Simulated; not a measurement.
# Lu2Br2O2B, r2SCAN: a self-consistent calculation at fixed positions

Program: an electronic-structure code (development build), plane waves with its own PAW datasets. The cell is a crystal's, with a point defect. It was generated, and needn't be a real material.

## Input

Lengths are in Å, energies in eV and positions fractional. Keys for the starting density, mixing and convergence are left out.

```yaml
crystal:
  lattice:
    - [3.79753, 0.015692, 0.008886]
    - [0.015692, 3.794033, -0.002002]
    - [0.019718, -0.004444, 8.418509]
  atoms:
    - { symbol: Lu, position: [0.747259, 0.751807, 0.371189] }
    - { symbol: Lu, position: [0.254192, 0.261505, 0.626371] }
    - { symbol: Br, position: [0.269945, 0.247325, 0.177561] }
    - { symbol: Br, position: [0.763686, 0.745036, 0.828638] }
    - { symbol: O, position: [0.759997, 0.240945, 0.494309] }
    - { symbol: O, position: [0.257279, 0.739326, 0.492664] }
    - { symbol: B, position: [0.993461, 0.788245, 0.050791] }
kpoints:
  mp_grid: { grid: [5, 5, 2], shift: [0.5, 0.0, 0.0] }
magnetization:
  spin_polarized: false
scf:
  occupations: { method: fermi_dirac }
  lower_state_search: "off"
hamiltonian:
  pseudopotentials: { kind: paw }
  xc: r2scan
basis:
  ecutwfc: 500
```

## Result

- Free energy: -36373.6508 eV per cell, -5196.2358 eV per atom (its zero depends on the PAW datasets)
- Energy extrapolated to zero smearing: -36373.6007 eV per cell
- Valence electrons: 79
- k-points at the start of the run: 26
- Spin: not polarised

Electrons near each atom are the smooth valence density's integral over a sphere (radii in Å: Lu 1.40, Br 1.40, O 0.95, B 1.15). The spheres may overlap, only waves up to 11 Å⁻¹ are summed, and the values aren't ionic charges.

| Atom | Electrons |
|---|---|
| Lu 1 | 23.15 |
| Lu 2 | 23.02 |
| Br 3 | 6.19 |
| Br 4 | 6.24 |
| O 5 | 5.85 |
| O 6 | 5.85 |
| B 7 | 2.44 |

Long-wave Fourier components of the smooth valence density, as its integral over the cell times exp(-iG·r), in electrons:

| h k l | d, Å | Re | Im |
|---|---|---|---|
| 0 0 1 | 8.418 | -36.0 | -1.82 |
| 0 0 2 | 4.209 | 5.71 | -0.29 |
| 1 0 0 | 3.797 | 0.80 | 0.16 |
| 0 1 0 | 3.794 | -0.89 | 1.99 |
| 1 0 1 | 3.468 | 22.2 | 0.40 |
| 0 1 -1 | 3.460 | -19.6 | 3.19 |
| 0 1 1 | 3.458 | 21.9 | 0.44 |
| 1 0 -1 | 3.455 | -18.5 | 0.34 |
| 1 0 2 | 2.826 | -36.1 | -0.55 |
| 0 1 -2 | 2.820 | 36.7 | -0.64 |
| 0 1 2 | 2.817 | -36.3 | 1.60 |
| 1 0 -2 | 2.813 | 37.9 | -0.30 |
| 0 0 3 | 2.806 | 11.4 | -1.16 |
| 1 1 0 | 2.695 | -28.0 | 2.98 |

This state isn't known to be the ground state.
